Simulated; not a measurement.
# Cs2NaVCl6, LDA with spin-orbit coupling: a self-consistent calculation at fixed positions

Program: an electronic-structure code (development build), plane waves with its own PAW datasets. The cell matches entry 4514492 of the Crystallography Open Database, at 1.039 times its volume per atom.

## Input

Lengths are in Å, energies in eV and positions fractional. Keys for the starting density, mixing and convergence are left out.

```yaml
crystal:
  lattice:
    - [0.0, 5.241343, 5.241343]
    - [5.241343, 0.0, 5.241343]
    - [5.241343, 5.241343, 0.0]
  atoms:
    - { symbol: Cs, position: [0.25, 0.25, 0.25] }
    - { symbol: Cs, position: [0.75, 0.75, 0.75] }
    - { symbol: Na, position: [0.5, 0.5, 0.5] }
    - { symbol: V, position: [0.0, 0.0, 0.0] }
    - { symbol: Cl, position: [0.23135, 0.76865, 0.76865] }
    - { symbol: Cl, position: [0.76865, 0.23135, 0.76865] }
    - { symbol: Cl, position: [0.76865, 0.23135, 0.23135] }
    - { symbol: Cl, position: [0.23135, 0.76865, 0.23135] }
    - { symbol: Cl, position: [0.76865, 0.76865, 0.23135] }
    - { symbol: Cl, position: [0.23135, 0.23135, 0.76865] }
kpoints:
  mp_grid: { grid: [3, 3, 3], shift: [0.0, 0.0, 0.0] }
magnetization:
  noncollinear: true
  spin_orbit: true
scf:
  occupations: { method: fermi_dirac }
hamiltonian:
  pseudopotentials: { kind: paw_fr }
  xc: lda
basis:
  ecutwfc: 420
```

## Result

- Free energy: -21625.8161 eV per cell, -2162.5816 eV per atom (its zero depends on the PAW datasets)
- Energy extrapolated to zero smearing: -21625.6364 eV per cell
- Valence electrons: 82
- k-points at the start of the run: 4
- Spin: spinor wavefunctions, with every site's spin moment under 0.01 μB

Electrons near each atom are the smooth valence density's integral over a sphere (radii in Å: Cs 1.40, Na 1.40, V 1.40, Cl 1.28). The spheres may overlap, only waves up to 11 Å⁻¹ are summed, and the values aren't ionic charges.

| Atom | Electrons |
|---|---|
| Cs 1 | 6.66 |
| Cs 2 | 6.66 |
| Na 3 | 8.24 |
| V 4 | 12.02 |
| Cl 5 | 6.18 |
| Cl 6 | 6.18 |
| Cl 7 | 6.18 |
| Cl 8 | 6.18 |
| Cl 9 | 6.18 |
| Cl 10 | 6.18 |

Long-wave Fourier components of the smooth valence density, as its integral over the cell times exp(-iG·r), in electrons:

| h k l | d, Å | Re | Im |
|---|---|---|---|
| 0 0 1 | 6.052 | 7.43 | 0.00 |
| 0 1 0 | 6.052 | 7.43 | 0.00 |
| 1 0 0 | 6.052 | 7.43 | 0.00 |
| 1 1 1 | 6.052 | 7.43 | 0.00 |
| 0 1 1 | 5.241 | 18.2 | 0.00 |
| 1 0 1 | 5.241 | 18.2 | 0.00 |
| 1 1 0 | 5.241 | 18.2 | 0.00 |
| 0 1 -1 | 3.706 | 16.4 | 0.00 |
| 1 0 -1 | 3.706 | 16.4 | 0.00 |
| 1 1 2 | 3.706 | 16.4 | 0.00 |
| 1 2 1 | 3.706 | 16.4 | 0.00 |
| 1 -1 0 | 3.706 | 16.4 | 0.00 |
| 2 1 1 | 3.706 | 16.4 | 0.00 |
| 0 1 2 | 3.161 | 0.90 | 0.00 |

A later search on this cell and these settings reached a lower state, so the state above isn't the ground state.
